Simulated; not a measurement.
# Nb4Se8In, RPBE: a self-consistent calculation at fixed positions

Program: an electronic-structure code (development build), plane waves with its own PAW datasets. The cell is a known structure type with other elements put in, at an estimated volume. It was generated, and needn't be a real material.

## Input

Lengths are in Å, energies in eV and positions fractional. Keys for the starting density, mixing and convergence are left out.

```yaml
crystal:
  lattice:
    - [0.0, 5.314933, 5.314933]
    - [5.314933, 0.0, 5.314933]
    - [5.314933, 5.314933, 0.0]
  atoms:
    - { symbol: Nb, position: [0.3969, 0.3969, 0.3969] }
    - { symbol: Nb, position: [0.8093, 0.3969, 0.3969] }
    - { symbol: Nb, position: [0.3969, 0.3969, 0.8093] }
    - { symbol: Nb, position: [0.3969, 0.8093, 0.3969] }
    - { symbol: Se, position: [0.6357, 0.6357, 0.6357] }
    - { symbol: Se, position: [0.0929, 0.6357, 0.6357] }
    - { symbol: Se, position: [0.6357, 0.6357, 0.0929] }
    - { symbol: Se, position: [0.6357, 0.0929, 0.6357] }
    - { symbol: Se, position: [0.1344, 0.1344, 0.1344] }
    - { symbol: Se, position: [0.5968, 0.1344, 0.1344] }
    - { symbol: Se, position: [0.1344, 0.1344, 0.5968] }
    - { symbol: Se, position: [0.1344, 0.5968, 0.1344] }
    - { symbol: In, position: [0.0, 0.0, 0.0] }
kpoints:
  mp_grid: { grid: [3, 3, 3], shift: [0.0, 0.0, 0.0] }
magnetization:
  spin_polarized: false
scf:
  occupations: { method: fermi_dirac }
  lower_state_search: "off"
hamiltonian:
  pseudopotentials: { kind: paw }
  xc: rpbe
basis:
  ecutwfc: 420
```

## Result

- Free energy: -67653.7578 eV per cell, -5204.1352 eV per atom (its zero depends on the PAW datasets)
- Energy extrapolated to zero smearing: -67653.6429 eV per cell
- Valence electrons: 193
- k-points at the start of the run: 4
- Spin: not polarised

Electrons near each atom are the smooth valence density's integral over a sphere (radii in Å: Nb 1.40, Se 1.40, In 1.40). The spheres may overlap, only waves up to 11 Å⁻¹ are summed, and the values aren't ionic charges.

| Atom | Electrons |
|---|---|
| Nb 1 | 11.23 |
| Nb 2 | 11.23 |
| Nb 3 | 11.23 |
| Nb 4 | 11.23 |
| Se 5 | 15.14 |
| Se 6 | 15.14 |
| Se 7 | 15.14 |
| Se 8 | 15.14 |
| Se 9 | 15.15 |
| Se 10 | 15.15 |
| Se 11 | 15.15 |
| Se 12 | 15.15 |
| In 13 | 11.70 |

Long-wave Fourier components of the smooth valence density, as its integral over the cell times exp(-iG·r), in electrons:

| h k l | d, Å | Re | Im |
|---|---|---|---|
| 0 0 1 | 6.137 | -10.5 | -8.98 |
| 0 1 0 | 6.137 | -10.5 | -8.98 |
| 1 0 0 | 6.137 | -10.5 | -8.98 |
| 1 1 1 | 6.137 | -10.5 | 8.98 |
| 0 1 1 | 5.315 | 7.77 | 0.00 |
| 1 0 1 | 5.315 | 7.77 | 0.00 |
| 1 1 0 | 5.315 | 7.77 | 0.00 |
| 0 1 -1 | 3.758 | 12.8 | 0.00 |
| 1 0 -1 | 3.758 | 12.8 | 0.00 |
| 1 1 2 | 3.758 | 12.8 | 0.00 |
| 1 2 1 | 3.758 | 12.8 | 0.00 |
| 1 -1 0 | 3.758 | 12.8 | 0.00 |
| 2 1 1 | 3.758 | 12.8 | 0.00 |
| 0 1 2 | 3.205 | 14.5 | -10.1 |

This state isn't known to be the ground state.
